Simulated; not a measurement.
# Ba6Sb2O2, r2SCAN: a self-consistent calculation at fixed positions

Program: an electronic-structure code (development build), plane waves with its own PAW datasets. The cell is a known structure type with other elements put in, then strained and with its atoms displaced. It was generated, and needn't be a real material.

## Input

Lengths are in Å, energies in eV and positions fractional. Keys for the starting density, mixing and convergence are left out.

```yaml
crystal:
  lattice:
    - [-0.016493, 7.455863, 0.128627]
    - [7.407375, -0.016493, 0.065123]
    - [3.64939, 3.628729, -5.139351]
  atoms:
    - { symbol: Ba, position: [0.248895, 0.228976, 0.493882] }
    - { symbol: Ba, position: [0.73766, 0.754392, 0.52012] }
    - { symbol: Ba, position: [0.25309, 0.256691, 0.979237] }
    - { symbol: Ba, position: [0.23796, 0.73465, 0.024273] }
    - { symbol: Ba, position: [0.741719, 0.740972, 0.013224] }
    - { symbol: Ba, position: [0.749157, 0.234594, 0.987634] }
    - { symbol: Sb, position: [0.250882, 0.748981, 0.497699] }
    - { symbol: Sb, position: [0.745268, 0.245362, 0.506775] }
    - { symbol: O, position: [4.9e-05, 0.998438, 0.003705] }
    - { symbol: O, position: [0.504379, 0.499012, 0.996841] }
kpoints:
  mp_grid: { grid: [3, 3, 4], shift: [0.0, 0.5, 0.5] }
magnetization:
  spin_polarized: false
scf:
  occupations: { method: fermi_dirac, width: 0.0692 }
  lower_state_search: "off"
hamiltonian:
  pseudopotentials: { kind: paw }
  xc: r2scan
basis:
  ecutwfc: 500
```

## Result

- Free energy: -49934.0932 eV per cell, -4993.4093 eV per atom (its zero depends on the PAW datasets)
- Energy extrapolated to zero smearing: -49934.0612 eV per cell
- Valence electrons: 102
- k-points at the start of the run: 18
- Spin: not polarised

Electrons near each atom are the smooth valence density's integral over a sphere (radii in Å: Ba 1.40, Sb 1.40, O 0.95). The spheres may overlap, only waves up to 11 Å⁻¹ are summed, and the values aren't ionic charges.

| Atom | Electrons |
|---|---|
| Ba 1 | 7.46 |
| Ba 2 | 7.47 |
| Ba 3 | 7.46 |
| Ba 4 | 7.46 |
| Ba 5 | 7.46 |
| Ba 6 | 7.46 |
| Sb 7 | 13.18 |
| Sb 8 | 13.19 |
| O 9 | 5.69 |
| O 10 | 5.70 |

Long-wave Fourier components of the smooth valence density, as its integral over the cell times exp(-iG·r), in electrons:

| h k l | d, Å | Re | Im |
|---|---|---|---|
| 1 0 0 | 6.173 | -0.99 | 0.15 |
| 0 1 0 | 6.097 | 0.76 | 0.08 |
| 0 1 1 | 5.996 | 0.61 | -0.12 |
| 1 0 1 | 5.974 | -1.10 | -0.05 |
| 1 -1 0 | 5.266 | -0.48 | 0.64 |
| 1 1 1 | 5.240 | -0.63 | 0.88 |
| 0 0 1 | 5.233 | -0.54 | 0.74 |
| 1 1 0 | 3.773 | 21.9 | 0.76 |
| 1 -1 -1 | 3.734 | 22.1 | -0.32 |
| 2 0 1 | 3.726 | 21.9 | -0.66 |
| 0 2 1 | 3.703 | 21.7 | -0.67 |
| 1 -1 1 | 3.690 | 21.8 | 1.03 |
| 1 1 2 | 3.636 | 21.8 | -0.21 |
| 1 0 -1 | 3.203 | 1.82 | 0.53 |

This state isn't known to be the ground state.
